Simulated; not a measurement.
# N2B2, LDA: a self-consistent calculation at fixed positions

Program: an electronic-structure code (development build), plane waves with its own PAW datasets. The cell is strained, with displaced atoms. It was generated, and needn't be a real material.

## Input

Lengths are in Å, energies in eV and positions fractional. Keys for the starting density, mixing and convergence are left out.

```yaml
crystal:
  lattice:
    - [1.223228, 2.122414, -0.002263]
    - [-1.236457, 2.130052, -0.009702]
    - [0.019827, -0.018412, 6.536363]
  atoms:
    - { symbol: "N", position: [0.061633, 0.951375, 0.994242] }
    - { symbol: "N", position: [0.005742, 0.064585, 0.501587] }
    - { symbol: B, position: [0.300513, 0.341163, 0.047952] }
    - { symbol: B, position: [0.683092, 0.684509, 0.936639] }
kpoints:
  mp_grid: { grid: [8, 8, 3], shift: [0.5, 0.0, 0.5] }
magnetization:
  spin_polarized: false
scf:
  occupations: { method: gaussian, width: 0.2804 }
  lower_state_search: "off"
hamiltonian:
  pseudopotentials: { kind: paw }
  xc: lda
basis:
  ecutwfc: 420
```

## Result

- Free energy: -1031.5314 eV per cell, -257.8828 eV per atom (its zero depends on the PAW datasets)
- Energy extrapolated to zero smearing: -1031.4756 eV per cell
- Valence electrons: 16
- k-points at the start of the run: 96
- Spin: not polarised

Electrons near each atom are the smooth valence density's integral over a sphere (radii in Å: N 1.02, B 1.15). The spheres may overlap, only waves up to 11 Å⁻¹ are summed, and the values aren't ionic charges.

| Atom | Electrons |
|---|---|
| N 1 | 6.25 |
| N 2 | 4.04 |
| B 3 | 5.50 |
| B 4 | 5.40 |

Long-wave Fourier components of the smooth valence density, as its integral over the cell times exp(-iG·r), in electrons:

| h k l | d, Å | Re | Im |
|---|---|---|---|
| 0 0 1 | 6.536 | 4.57 | 0.43 |
| 0 0 2 | 3.268 | 9.18 | 0.41 |
| 0 0 3 | 2.179 | 1.33 | 0.43 |
| 0 1 0 | 2.135 | 3.50 | -0.04 |
| 1 1 0 | 2.126 | 3.23 | -1.06 |
| 1 0 0 | 2.123 | 3.76 | -1.03 |
| 0 1 -1 | 2.034 | 0.10 | 1.37 |
| 1 1 -1 | 2.025 | -0.65 | 0.62 |
| 0 1 1 | 2.025 | -0.57 | 1.59 |
| 1 0 1 | 2.021 | -0.58 | -0.81 |
| 1 1 1 | 2.019 | -0.11 | 0.72 |
| 1 0 -1 | 2.018 | 0.03 | -0.87 |
| 0 1 -2 | 1.794 | 3.15 | -0.16 |
| 1 1 -2 | 1.787 | 2.31 | -0.78 |

This state isn't known to be the ground state.
